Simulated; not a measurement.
# Y2Ir4, RPBE with spin-orbit coupling: a self-consistent calculation at fixed positions

Program: an electronic-structure code (development build), plane waves with its own PAW datasets. The cell matches entry 1523499 of the Crystallography Open Database, at 1.004 times its volume per atom.

## Input

Lengths are in Å, energies in eV and positions fractional. Keys for the starting density, mixing and convergence are left out.

```yaml
crystal:
  lattice:
    - [0.0, 3.7672322, 3.7672322]
    - [3.7672322, 0.0, 3.7672322]
    - [3.7672322, 3.7672322, 0.0]
  atoms:
    - { symbol: "Y", position: [0.0, 0.0, 0.0] }
    - { symbol: "Y", position: [0.25, 0.25, 0.25] }
    - { symbol: Ir, position: [0.625, 0.625, 0.625], spin: 1, spin_axis: [0.70711, 0.70711, 0.0] }
    - { symbol: Ir, position: [0.125, 0.625, 0.625], spin: 1, spin_axis: [0.70711, 0.70711, 0.0] }
    - { symbol: Ir, position: [0.625, 0.625, 0.125], spin: 1, spin_axis: [0.70711, 0.70711, 0.0] }
    - { symbol: Ir, position: [0.625, 0.125, 0.625], spin: 1, spin_axis: [0.70711, 0.70711, 0.0] }
kpoints:
  mp_grid: { grid: [4, 4, 4], shift: [0.0, 0.0, 0.0] }
magnetization:
  noncollinear: true
  spin_orbit: true
scf:
  occupations: { method: cold, width: 0.0993 }
hamiltonian:
  pseudopotentials: { kind: paw_fr }
  xc: rpbe
basis:
  ecutwfc: 420
```

## Result

- Free energy: -55639.3616 eV per cell, -9273.2269 eV per atom (its zero depends on the PAW datasets)
- Energy extrapolated to zero smearing: -55639.3580 eV per cell
- Valence electrons: 90
- k-points at the start of the run: 18
- Spin: spinor wavefunctions, with every site's spin moment under 0.01 μB

Electrons near each atom are the smooth valence density's integral over a sphere (radii in Å: Y 1.40, Ir 1.40). The spheres may overlap, only waves up to 11 Å⁻¹ are summed, and the values aren't ionic charges.

| Atom | Electrons |
|---|---|
| Y 1 | 8.98 |
| Y 2 | 8.98 |
| Ir 3 | 16.14 |
| Ir 4 | 16.14 |
| Ir 5 | 16.14 |
| Ir 6 | 16.14 |

Long-wave Fourier components of the smooth valence density, as its integral over the cell times exp(-iG·r), in electrons:

| h k l | d, Å | Re | Im |
|---|---|---|---|
| 1 1 1 | 4.350 | -11.0 | -11.0 |
| 0 0 1 | 4.350 | -11.0 | 11.0 |
| 0 1 0 | 4.350 | -11.0 | 11.0 |
| 1 0 0 | 4.350 | -11.0 | 11.0 |
| 1 1 2 | 2.664 | 8.88 | 0.00 |
| 1 2 1 | 2.664 | 8.88 | 0.00 |
| 1 -1 0 | 2.664 | 8.88 | 0.00 |
| 2 1 1 | 2.664 | 8.88 | 0.00 |
| 0 1 -1 | 2.664 | 8.88 | 0.00 |
| 1 0 -1 | 2.664 | 8.88 | 0.00 |
| 0 2 1 | 2.272 | 13.5 | 13.5 |
| 1 2 2 | 2.272 | 13.5 | -13.5 |
| 2 0 1 | 2.272 | 13.5 | 13.5 |
| 2 1 2 | 2.272 | 13.5 | -13.5 |

This state isn't known to be the ground state.
